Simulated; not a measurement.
# Pb2Nb6, PBE: a self-consistent calculation at fixed positions

Program: an electronic-structure code (development build), plane waves with its own PAW datasets. The cell matches entry 1538631 of the Crystallography Open Database, at 1.044 times its volume per atom.

## Input

Lengths are in Å, energies in eV and positions fractional. Keys for the starting density, mixing and convergence are left out.

```yaml
crystal:
  lattice:
    - [5.40968, 0.0, 0.0]
    - [0.0, 5.40968, 0.0]
    - [0.0, 0.0, 5.40968]
  atoms:
    - { symbol: Pb, position: [0.0, 0.0, 0.0] }
    - { symbol: Pb, position: [0.5, 0.5, 0.5] }
    - { symbol: Nb, position: [0.25, 0.0, 0.5] }
    - { symbol: Nb, position: [0.5, 0.75, 0.0] }
    - { symbol: Nb, position: [0.75, 0.0, 0.5] }
    - { symbol: Nb, position: [0.5, 0.25, 0.0] }
    - { symbol: Nb, position: [0.0, 0.5, 0.75] }
    - { symbol: Nb, position: [0.0, 0.5, 0.25] }
kpoints:
  mp_grid: { grid: [4, 4, 4], shift: [0.5, 0.5, 0.5] }
magnetization:
  spin_polarized: false
scf:
  occupations: { method: fermi_dirac }
  lower_state_search: "off"
hamiltonian:
  pseudopotentials: { kind: paw }
  xc: pbe
basis:
  ecutwfc: 420
```

## Result

- Free energy: -51125.7937 eV per cell, -6390.7242 eV per atom (its zero depends on the PAW datasets)
- Energy extrapolated to zero smearing: -51125.6233 eV per cell
- Valence electrons: 106
- k-points at the start of the run: 4
- Spin: not polarised

Electrons near each atom are the smooth valence density's integral over a sphere (radii in Å: Pb 1.40, Nb 1.40). The spheres may overlap, only waves up to 11 Å⁻¹ are summed, and the values aren't ionic charges.

| Atom | Electrons |
|---|---|
| Pb 1 | 12.34 |
| Pb 2 | 12.34 |
| Nb 3 | 11.34 |
| Nb 4 | 11.34 |
| Nb 5 | 11.34 |
| Nb 6 | 11.34 |
| Nb 7 | 11.34 |
| Nb 8 | 11.34 |

Long-wave Fourier components of the smooth valence density, as its integral over the cell times exp(-iG·r), in electrons:

| h k l | d, Å | Re | Im |
|---|---|---|---|
| 0 1 1 | 3.825 | 1.46 | 0.00 |
| 0 1 -1 | 3.825 | 1.46 | 0.00 |
| 1 0 1 | 3.825 | 1.46 | 0.00 |
| 1 0 -1 | 3.825 | 1.46 | 0.00 |
| 1 1 0 | 3.825 | 1.46 | 0.00 |
| 1 -1 0 | 3.825 | 1.46 | 0.00 |
| 0 0 2 | 2.705 | 25.4 | 0.00 |
| 0 2 0 | 2.705 | 25.4 | 0.00 |
| 2 0 0 | 2.705 | 25.4 | 0.00 |
| 0 1 2 | 2.419 | 20.3 | 0.00 |
| 0 1 -2 | 2.419 | 20.3 | 0.00 |
| 0 2 1 | 2.419 | -20.3 | 0.00 |
| 0 2 -1 | 2.419 | -20.3 | 0.00 |
| 1 0 2 | 2.419 | -20.3 | 0.00 |

This state isn't known to be the ground state.
